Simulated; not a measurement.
# Ag4Sb4Li8, PBE: a self-consistent calculation at fixed positions

Program: an electronic-structure code (development build), plane waves with its own PAW datasets. The cell is a slab in vacuum. It was generated, and needn't be a real material.

## Input

Lengths are in Å, energies in eV and positions fractional. Keys for the starting density, mixing and convergence are left out.

```yaml
crystal:
  lattice:
    - [4.853056, 0.0, 0.0]
    - [-2.308935, 7.981944, 0.0]
    - [0.0, 0.0, 24.71385226]
  atoms:
    - { symbol: Ag, position: [0.997186, 0.353402, 0.40519286] }
    - { symbol: Ag, position: [0.283057, 0.912095, 0.48787019] }
    - { symbol: Ag, position: [0.546355, 0.445864, 0.57243248] }
    - { symbol: Ag, position: [0.85072, 0.00576, 0.65606333] }
    - { symbol: Sb, position: [0.18765, 0.721724, 0.38878539] }
    - { symbol: Sb, position: [0.443704, 0.259518, 0.47036991] }
    - { symbol: Sb, position: [0.734418, 0.813628, 0.55267295] }
    - { symbol: Sb, position: [0.018395, 0.362279, 0.63293518] }
    - { symbol: Li, position: [0.371992, 0.088061, 0.36832944] }
    - { symbol: Li, position: [0.638308, 0.620583, 0.44637659] }
    - { symbol: Li, position: [0.922026, 0.181688, 0.52735427] }
    - { symbol: Li, position: [0.17141, 0.725456, 0.61463662] }
    - { symbol: Li, position: [0.54338, 0.448574, 0.34393667] }
    - { symbol: Li, position: [0.83097, 0.992671, 0.42592555] }
    - { symbol: Li, position: [0.088684, 0.539481, 0.51116279] }
    - { symbol: Li, position: [0.39028, 0.095718, 0.59160296] }
kpoints:
  mp_grid: { grid: [4, 3, 1], shift: [0.5, 0.0, 0.0] }
magnetization:
  spin_polarized: false
scf:
  occupations: { method: fermi_dirac }
  lower_state_search: "off"
hamiltonian:
  pseudopotentials: { kind: paw }
  xc: pbe
efield:
  axis: 3
  dipole_correction: true
basis:
  ecutwfc: 420
```

## Result

- Free energy: -57940.9913 eV per cell, -3621.3120 eV per atom (its zero depends on the PAW datasets)
- Energy extrapolated to zero smearing: -57940.9152 eV per cell
- Valence electrons: 160
- k-points at the start of the run: 6
- Spin: not polarised

Electrons near each atom are the smooth valence density's integral over a sphere (radii in Å: Ag 1.40, Sb 1.40, Li 1.40). The spheres may overlap, only waves up to 11 Å⁻¹ are summed, and the values aren't ionic charges.

| Atom | Electrons |
|---|---|
| Ag 1 | 17.97 |
| Ag 2 | 18.03 |
| Ag 3 | 18.00 |
| Ag 4 | 17.90 |
| Sb 5 | 13.06 |
| Sb 6 | 13.10 |
| Sb 7 | 13.07 |
| Sb 8 | 13.02 |
| Li 9 | 2.45 |
| Li 10 | 2.59 |
| Li 11 | 2.62 |
| Li 12 | 2.46 |
| Li 13 | 2.33 |
| Li 14 | 2.47 |
| Li 15 | 2.49 |
| Li 16 | 2.48 |

Long-wave Fourier components of the smooth valence density, as its integral over the cell times exp(-iG·r), in electrons:

| h k l | d, Å | Re | Im |
|---|---|---|---|
| 0 0 1 | 24.714 | -132 | 12.8 |
| 0 0 2 | 12.357 | 65.1 | -12.7 |
| 0 0 3 | 8.238 | -1.15 | -0.44 |
| 0 1 0 | 7.982 | -0.74 | -10.3 |
| 0 1 1 | 7.596 | 6.19 | 16.6 |
| 0 1 -1 | 7.596 | -2.43 | -2.92 |
| 0 1 2 | 6.705 | -5.07 | -7.38 |
| 0 1 -2 | 6.705 | 1.18 | 9.67 |
| 0 0 4 | 6.178 | -29.0 | 13.4 |
| 0 1 3 | 5.732 | -9.44 | -12.0 |
| 0 1 -3 | 5.732 | -0.38 | -4.47 |
| 0 0 5 | 4.943 | 23.3 | -13.5 |
| 0 1 4 | 4.886 | 33.4 | 26.9 |
| 0 1 -4 | 4.886 | 4.69 | -6.01 |

This state isn't known to be the ground state.
